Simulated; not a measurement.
# Sr2H2I2, PBE: a self-consistent calculation at fixed positions

Program: an electronic-structure code (development build), plane waves with its own PAW datasets. The cell matches entry 9009184 of the Crystallography Open Database, at 1.022 times its volume per atom.

## Input

Lengths are in Å, energies in eV and positions fractional. Keys for the starting density, mixing and convergence are left out.

```yaml
crystal:
  lattice:
    - [4.402713, 0.0, 0.0]
    - [0.0, 4.402713, 0.0]
    - [0.0, 0.0, 8.511307]
  atoms:
    - { symbol: Sr, position: [0.0, 0.5, 0.2] }
    - { symbol: Sr, position: [0.5, 0.0, 0.8] }
    - { symbol: H, position: [0.0, 0.0, 0.0] }
    - { symbol: H, position: [0.5, 0.5, 0.0] }
    - { symbol: I, position: [0.0, 0.5, 0.7] }
    - { symbol: I, position: [0.5, 0.0, 0.3] }
kpoints:
  mp_grid: { grid: [4, 4, 2], shift: [0.5, 0.5, 0.5] }
magnetization:
  spin_polarized: false
scf:
  occupations: { method: fermi_dirac }
  lower_state_search: "off"
hamiltonian:
  pseudopotentials: { kind: paw }
  xc: pbe
basis:
  ecutwfc: 420
```

## Result

- Free energy: -22152.0005 eV per cell, -3692.0001 eV per atom (its zero depends on the PAW datasets)
- Energy extrapolated to zero smearing: -22152.0005 eV per cell
- Valence electrons: 56
- k-points at the start of the run: 3
- Spin: not polarised

Electrons near each atom are the smooth valence density's integral over a sphere (radii in Å: Sr 1.40, H 0.66, I 1.40). The spheres may overlap, only waves up to 11 Å⁻¹ are summed, and the values aren't ionic charges.

| Atom | Electrons |
|---|---|
| Sr 1 | 7.98 |
| Sr 2 | 7.98 |
| H 3 | 0.60 |
| H 4 | 0.60 |
| I 5 | 15.18 |
| I 6 | 15.18 |

Long-wave Fourier components of the smooth valence density, as its integral over the cell times exp(-iG·r), in electrons:

| h k l | d, Å | Re | Im |
|---|---|---|---|
| 0 0 1 | 8.511 | -2.22 | 0.00 |
| 0 0 2 | 4.256 | -29.1 | 0.00 |
| 0 1 1 | 3.910 | 0.00 | -12.1 |
| 0 1 -1 | 3.910 | 0.00 | 12.1 |
| 1 0 1 | 3.910 | 0.00 | 12.1 |
| 1 0 -1 | 3.910 | 0.00 | -12.1 |
| 1 1 0 | 3.113 | -28.8 | 0.00 |
| 1 -1 0 | 3.113 | -28.8 | 0.00 |
| 0 1 2 | 3.060 | 0.00 | 17.7 |
| 0 1 -2 | 3.060 | 0.00 | -17.7 |
| 1 0 2 | 3.060 | 0.00 | -17.7 |
| 1 0 -2 | 3.060 | 0.00 | 17.7 |
| 1 1 1 | 2.924 | 4.92 | 0.00 |
| 1 1 -1 | 2.924 | 4.92 | 0.00 |

This state isn't known to be the ground state.
